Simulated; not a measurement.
# Tl3S6As2Cr, LDA +U: a self-consistent calculation at fixed positions

Program: an electronic-structure code (development build), plane waves with its own PAW datasets. The cell is a stack of two films. It was generated, and needn't be a real material.

## Input

Lengths are in Å, energies in eV and positions fractional. Keys for the starting density, mixing and convergence are left out.

```yaml
crystal:
  lattice:
    - [3.593471, 0.047889, 0.018858]
    - [1.896593, 7.492999, -0.057083]
    - [0.050931, -0.086141, 9.678102]
  atoms:
    - { symbol: Tl, position: [0.93749, 0.296979, 0.030053] }
    - { symbol: Tl, position: [0.464784, 0.245763, 0.362191] }
    - { symbol: S, position: [0.61793, 0.952162, 0.105219] }
    - { symbol: S, position: [0.131534, 0.902917, 0.434603] }
    - { symbol: As, position: [0.706507, 0.754424, 0.308013] }
    - { symbol: As, position: [0.251411, 0.697432, 0.637865] }
    - { symbol: S, position: [0.27604, 0.610646, 0.172644] }
    - { symbol: S, position: [0.81528, 0.549484, 0.507479] }
    - { symbol: Tl, position: [0.455313, 0.146526, 0.898924] }
    - { symbol: S, position: [0.1309, 0.797759, 0.967135] }
    - { symbol: Cr, position: [0.718489, 0.650904, 0.850593], spin: -3.0 }
    - { symbol: S, position: [0.296332, 0.50615, 0.731452] }
kpoints:
  mp_grid: { grid: [5, 3, 2], shift: [0.5, 0.5, 0.0] }
magnetization:
  spin_polarized: true
scf:
  occupations: { method: fermi_dirac }
  lower_state_search: "off"
hamiltonian:
  pseudopotentials: { kind: paw }
  xc: lda
  hubbard: { projectors: atomic, sites: [{ species: Cr, l: d, u_eff: 4.4 }] }
basis:
  ecutwfc: 420
```

## Result

- Free energy: -51516.1746 eV per cell, -4293.0145 eV per atom (its zero depends on the PAW datasets)
- Valence electrons: 119
- Spin: collinear
- Total spin moment of the cell: about -4.2 μB

Electrons near each atom are the smooth valence density's integral over a sphere (radii in Å: Tl 1.40, S 1.32, As 1.40, Cr 1.40). The spheres may overlap, only waves up to 11 Å⁻¹ are summed, and the values aren't ionic charges. The spin moments are the program's own, from other spheres that don't overlap.

| Atom | Electrons | Spin moment, μB |
|---|---|---|
| Tl 1 | 11.61 | -0.01 |
| Tl 2 | 11.16 | 0.00 |
| S 3 | 5.36 | -0.10 |
| S 4 | 5.32 | -0.03 |
| As 5 | 14.12 | 0.00 |
| As 6 | 15.10 | -0.01 |
| S 7 | 5.27 | 0.01 |
| S 8 | 5.35 | -0.01 |
| Tl 9 | 11.71 | 0.00 |
| S 10 | 5.40 | 0.09 |
| Cr 11 | 13.45 | -3.41 |
| S 12 | 6.52 | 0.03 |

Eigenvalues of the Hubbard occupation matrices (spin up; spin down):

- Cr 11 3d: 0.08 0.10 0.11 0.15 0.39; 0.80 0.95 0.96 0.97 0.98

Long-wave Fourier components of the smooth valence density, as its integral over the cell times exp(-iG·r), in electrons:

| h k l | d, Å | Re | Im |
|---|---|---|---|
| 0 0 1 | 9.677 | 8.40 | 0.37 |
| 0 1 0 | 7.466 | -11.0 | 20.5 |
| 0 1 -1 | 5.963 | 12.0 | -2.84 |
| 0 1 1 | 5.860 | -1.66 | -24.9 |
| 0 0 2 | 4.838 | 1.24 | 18.4 |
| 0 1 -2 | 4.094 | 0.01 | -24.3 |
| 0 1 2 | 4.027 | 14.4 | -10.1 |
| 0 2 0 | 3.733 | -32.8 | -18.8 |
| 1 1 0 | 3.514 | -10.1 | 2.74 |
| 0 2 -1 | 3.504 | -17.9 | -9.45 |
| 1 0 0 | 3.472 | -11.2 | 2.68 |
| 0 2 1 | 3.462 | 18.1 | 4.60 |
| 1 1 1 | 3.310 | -7.48 | 1.05 |
| 1 1 -1 | 3.296 | -10.8 | -17.7 |

This state isn't known to be the ground state.
